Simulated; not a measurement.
# P2Sr2Ag2, r2SCAN: a self-consistent calculation at fixed positions

Program: an electronic-structure code (development build), plane waves with its own PAW datasets. The cell is strained, with displaced atoms. It was generated, and needn't be a real material.

## Input

Lengths are in Å, energies in eV and positions fractional. Keys for the starting density, mixing and convergence are left out.

```yaml
crystal:
  lattice:
    - [4.393347, 0.006975, -0.098054]
    - [-2.190633, 3.84213, 0.104362]
    - [-0.183031, 0.119269, 8.501631]
  atoms:
    - { symbol: P, position: [0.321754, 0.684902, 0.270175] }
    - { symbol: P, position: [0.661293, 0.310664, 0.750385] }
    - { symbol: Sr, position: [0.997338, 0.987482, 0.019784] }
    - { symbol: Sr, position: [0.93829, 0.933687, 0.509209] }
    - { symbol: Ag, position: [0.304258, 0.637103, 0.757227] }
    - { symbol: Ag, position: [0.663861, 0.348157, 0.252382] }
kpoints:
  mp_grid: { grid: [5, 5, 2], shift: [0.0, 0.0, 0.5] }
magnetization:
  spin_polarized: false
scf:
  occupations: { method: fermi_dirac, width: 0.0945 }
  lower_state_search: "off"
hamiltonian:
  pseudopotentials: { kind: paw }
  xc: r2scan
basis:
  ecutwfc: 500
```

## Result

- Free energy: -23841.5145 eV per cell, -3973.5857 eV per atom (its zero depends on the PAW datasets)
- Energy extrapolated to zero smearing: -23841.5114 eV per cell
- Valence electrons: 68
- k-points at the start of the run: 25
- Spin: not polarised

Electrons near each atom are the smooth valence density's integral over a sphere (radii in Å: P 1.39, Sr 1.40, Ag 1.40). The spheres may overlap, only waves up to 11 Å⁻¹ are summed, and the values aren't ionic charges.

| Atom | Electrons |
|---|---|
| P 1 | 4.55 |
| P 2 | 4.52 |
| Sr 3 | 8.00 |
| Sr 4 | 8.03 |
| Ag 5 | 18.21 |
| Ag 6 | 18.22 |

Long-wave Fourier components of the smooth valence density, as the integral over the cell of the density times exp(-iG·r), in electrons:

| h k l | d, Å | Re | Im |
|---|---|---|---|
| 0 0 1 | 8.493 | -0.08 | -0.54 |
| 0 0 2 | 4.246 | -24.2 | 0.32 |
| 0 1 0 | 3.844 | -8.89 | 2.03 |
| 1 0 0 | 3.819 | -3.79 | 0.94 |
| 1 -1 0 | 3.806 | -4.87 | -1.38 |
| 1 -1 -1 | 3.543 | 21.1 | 1.88 |
| 0 1 1 | 3.541 | -17.3 | -2.80 |
| 1 0 -1 | 3.515 | -20.3 | -4.38 |
| 0 1 -1 | 3.465 | 17.7 | -0.08 |
| 1 0 1 | 3.452 | 21.0 | -0.53 |
| 1 -1 1 | 3.407 | -21.0 | -1.21 |
| 1 -1 -2 | 2.911 | 22.9 | 2.96 |
| 0 1 2 | 2.891 | 24.0 | 0.24 |
| 1 0 -2 | 2.874 | 18.9 | 5.05 |

This state isn't known to be the ground state.
